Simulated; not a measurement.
# Ag2F2Cu, a composed functional +U: a self-consistent calculation at fixed positions

Program: an electronic-structure code (development build), plane waves with its own PAW datasets. The cell is a crystal's, with a point defect. It was generated, and needn't be a real material.

## Input

Lengths are in Å, energies in eV and positions fractional. Keys for the starting density, mixing and convergence are left out.

```yaml
crystal:
  lattice:
    - [-2.859952, 5.291252, 2.472524]
    - [2.546951, -0.088138, 2.335799]
    - [2.622473, 2.608717, -0.163661]
  atoms:
    - { symbol: Ag, position: [0.002785, 0.998059, 0.004636] }
    - { symbol: Ag, position: [0.504365, 0.494769, 0.992571] }
    - { symbol: F, position: [0.247771, 0.739468, 0.509191] }
    - { symbol: F, position: [0.751014, 0.245645, 0.499697] }
    - { symbol: Cu, position: [0.348905, 0.073414, 0.812574], spin: 1.0 }
kpoints:
  mp_grid: { grid: [3, 6, 6], shift: [0.5, 0.5, 0.0] }
magnetization:
  spin_polarized: true
scf:
  occupations: { method: fermi_dirac }
hamiltonian:
  pseudopotentials: { kind: paw }
  xc: { exchange: { rpbe: 0.52, b88: 0.48 }, correlation: pbe }
  hubbard:
    sites: [{ species: Cu, l: d, u_eff: 2.92 }]
    projectors: all-electron-ortho-atomic
basis:
  ecutwfc: 420
```

## Result

- Free energy: -23453.7176 eV per cell, -4690.7435 eV per atom (its zero depends on the PAW datasets)
- Energy extrapolated to zero smearing: -23453.7080 eV per cell
- Valence electrons: 71
- k-points at the start of the run: 54
- Spin: collinear, with every site's spin moment under 0.01 μB

Electrons near each atom are the smooth valence density's integral over a sphere (radii in Å: Ag 1.40, F 0.96, Cu 1.40). The spheres may overlap, only waves up to 11 Å⁻¹ are summed, and the values aren't ionic charges.

| Atom | Electrons |
|---|---|
| Ag 1 | 18.04 |
| Ag 2 | 18.35 |
| F 3 | 6.68 |
| F 4 | 6.62 |
| Cu 5 | 19.52 |

Eigenvalues of the Hubbard occupation matrices (spin up; spin down):

- Cu 5 3d: 0.97 0.98 0.98 1.00 1.00; 0.97 0.98 0.98 1.00 1.00

Long-wave Fourier components of the smooth valence density, as its integral over the cell times exp(-iG·r), in electrons:

| h k l | d, Å | Re | Im |
|---|---|---|---|
| 1 0 0 | 6.122 | -10.1 | -14.2 |
| 1 0 1 | 3.205 | 8.13 | -13.8 |
| 0 0 1 | 3.081 | 20.4 | 14.2 |
| 2 0 0 | 3.061 | 9.91 | 12.7 |
| 0 1 1 | 3.055 | 11.1 | 8.50 |
| 0 1 0 | 2.956 | 12.8 | -6.82 |
| 1 -1 0 | 2.952 | 11.9 | -15.0 |
| 1 1 1 | 2.822 | 15.0 | -14.2 |
| 1 -1 -1 | 2.653 | 19.7 | -4.59 |
| 2 0 1 | 2.647 | 19.3 | -0.10 |
| 1 0 -1 | 2.450 | -13.2 | 3.75 |
| 1 1 0 | 2.443 | 19.3 | -5.68 |
| 2 -1 0 | 2.437 | -9.29 | 9.56 |
| 2 1 1 | 2.251 | -10.9 | 5.45 |

This state isn't known to be the ground state.
